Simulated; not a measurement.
# Rb2Li2Cr2O8K, PBE: a self-consistent calculation at fixed positions

Program: an electronic-structure code (development build), plane waves with its own PAW datasets. The cell is a crystal's, with a point defect. It was generated, and needn't be a real material.

## Input

Lengths are in Å, energies in eV and positions fractional. Keys for the starting density, mixing and convergence are left out.

```yaml
crystal:
  lattice:
    - [6.083882, -0.009169, -0.073897]
    - [-3.049881, 5.028228, 0.000828]
    - [-0.124476, -0.070256, 9.531422]
  atoms:
    - { symbol: Rb, position: [0.009687, 0.005296, 0.009303] }
    - { symbol: Rb, position: [0.995636, 0.004972, 0.498684] }
    - { symbol: Li, position: [0.343237, 0.681683, 0.189542] }
    - { symbol: Li, position: [0.681692, 0.341161, 0.687477] }
    - { symbol: Cr, position: [0.345694, 0.659085, 0.793904] }
    - { symbol: Cr, position: [0.673851, 0.350714, 0.290598] }
    - { symbol: O, position: [0.341517, 0.686894, 0.965654] }
    - { symbol: O, position: [0.67629, 0.339212, 0.469513] }
    - { symbol: O, position: [0.399024, 0.343119, 0.233678] }
    - { symbol: O, position: [0.635229, 0.028052, 0.238352] }
    - { symbol: O, position: [0.959487, 0.604152, 0.23844] }
    - { symbol: O, position: [0.361233, 0.402298, 0.739429] }
    - { symbol: O, position: [0.034585, 0.644395, 0.738531] }
    - { symbol: O, position: [0.612577, 0.967347, 0.74376] }
    - { symbol: K, position: [0.668581, 0.30936, 0.001708] }
kpoints:
  mp_grid: { grid: [4, 4, 2], shift: [0.0, 0.0, 0.0] }
magnetization:
  spin_polarized: false
scf:
  occupations: { method: fermi_dirac }
  lower_state_search: "off"
hamiltonian:
  pseudopotentials: { kind: paw }
  xc: pbe
basis:
  ecutwfc: 420
```

## Result

- Free energy: -19784.5946 eV per cell, -1318.9730 eV per atom (its zero depends on the PAW datasets)
- Energy extrapolated to zero smearing: -19784.4507 eV per cell
- Valence electrons: 109
- k-points at the start of the run: 20
- Spin: not polarised

Electrons near each atom are the smooth valence density's integral over a sphere (radii in Å: Rb 1.40, Li 1.40, Cr 1.40, O 0.95, K 1.40). The spheres may overlap, only waves up to 11 Å⁻¹ are summed, and the values aren't ionic charges.

| Atom | Electrons |
|---|---|
| Rb 1 | 7.44 |
| Rb 2 | 7.43 |
| Li 3 | 2.96 |
| Li 4 | 2.99 |
| Cr 5 | 15.71 |
| Cr 6 | 15.63 |
| O 7 | 5.69 |
| O 8 | 5.61 |
| O 9 | 5.63 |
| O 10 | 5.58 |
| O 11 | 5.66 |
| O 12 | 5.68 |
| O 13 | 5.52 |
| O 14 | 5.59 |
| K 15 | 7.87 |

Long-wave Fourier components of the smooth valence density, as its integral over the cell times exp(-iG·r), in electrons:

| h k l | d, Å | Re | Im |
|---|---|---|---|
| 0 0 1 | 9.528 | 8.74 | -0.54 |
| 1 -1 0 | 5.211 | -14.6 | -5.64 |
| 1 0 0 | 5.195 | -15.2 | 7.63 |
| 0 1 0 | 5.023 | -14.4 | -5.76 |
| 0 0 2 | 4.764 | -26.3 | 7.22 |
| 1 0 -1 | 4.618 | -25.7 | -9.33 |
| 1 -1 -1 | 4.599 | 18.8 | 9.48 |
| 1 -1 1 | 4.545 | -27.3 | 10.1 |
| 1 0 1 | 4.507 | 16.2 | -11.0 |
| 0 1 -1 | 4.471 | 19.2 | 9.54 |
| 0 1 1 | 4.417 | -21.9 | 8.54 |
| 1 0 -2 | 3.563 | 17.4 | 9.53 |
| 1 -1 -2 | 3.541 | 15.7 | 0.99 |
| 1 -1 2 | 3.492 | 13.2 | -9.06 |

This state isn't known to be the ground state.
